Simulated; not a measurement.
# Sc2Rh6, r2SCAN: a self-consistent calculation at fixed positions

Program: an electronic-structure code (development build), plane waves with its own PAW datasets. The cell is strained, with displaced atoms. It was generated, and needn't be a real material.

## Input

Lengths are in Å, energies in eV and positions fractional. Keys for the starting density, mixing and convergence are left out.

```yaml
crystal:
  lattice:
    - [7.731964, 0.0041, 0.002871]
    - [0.00205, 3.836975, 0.008232]
    - [0.001435, 0.008232, 3.833474]
  atoms:
    - { symbol: Sc, position: [0.992906, 0.029027, 0.996645] }
    - { symbol: Sc, position: [0.499172, 0.944025, 0.988856] }
    - { symbol: Rh, position: [0.999868, 0.484709, 0.487911] }
    - { symbol: Rh, position: [0.501117, 0.496025, 0.510744] }
    - { symbol: Rh, position: [0.267101, 0.019073, 0.502477] }
    - { symbol: Rh, position: [0.760707, 0.013392, 0.502989] }
    - { symbol: Rh, position: [0.256181, 0.474877, 0.041153] }
    - { symbol: Rh, position: [0.736677, 0.486074, 0.983964] }
kpoints:
  mp_grid: { grid: [3, 5, 5], shift: [0.5, 0.5, 0.5] }
magnetization:
  spin_polarized: false
scf:
  occupations: { method: cold, width: 0.0119 }
  lower_state_search: "off"
hamiltonian:
  pseudopotentials: { kind: paw }
  xc: r2scan
basis:
  ecutwfc: 500
```

## Result

- Free energy: -42777.1227 eV per cell, -5347.1403 eV per atom (its zero depends on the PAW datasets)
- Energy extrapolated to zero smearing: -42777.1227 eV per cell
- Valence electrons: 124
- k-points at the start of the run: 38
- Spin: not polarised

Electrons near each atom are the smooth valence density's integral over a sphere (radii in Å: Sc 1.40, Rh 1.40). The spheres may overlap, only waves up to 11 Å⁻¹ are summed, and the values aren't ionic charges.

| Atom | Electrons |
|---|---|
| Sc 1 | 9.99 |
| Sc 2 | 10.13 |
| Rh 3 | 16.50 |
| Rh 4 | 16.61 |
| Rh 5 | 16.54 |
| Rh 6 | 16.54 |
| Rh 7 | 16.55 |
| Rh 8 | 16.56 |

Long-wave Fourier components of the smooth valence density, as the integral over the cell of the density times exp(-iG·r), in electrons:

| h k l | d, Å | Re | Im |
|---|---|---|---|
| 1 0 0 | 7.732 | -2.57 | 0.53 |
| 2 0 0 | 3.866 | -9.57 | 3.93 |
| 0 1 0 | 3.837 | -10.6 | -5.98 |
| 0 0 1 | 3.833 | -10.6 | -0.93 |
| 1 1 0 | 3.438 | 0.14 | -4.18 |
| 1 -1 0 | 3.436 | 2.49 | 4.57 |
| 1 0 1 | 3.436 | -5.25 | -1.61 |
| 1 0 -1 | 3.433 | 3.29 | 2.50 |
| 2 1 0 | 2.725 | -7.99 | 9.12 |
| 2 0 1 | 2.723 | -7.52 | -1.96 |
| 2 -1 0 | 2.722 | -8.80 | 0.87 |
| 2 0 -1 | 2.721 | -8.10 | -5.26 |
| 0 1 1 | 2.718 | -8.41 | 4.20 |
| 0 1 -1 | 2.706 | -7.49 | -0.63 |

This state isn't known to be the ground state.
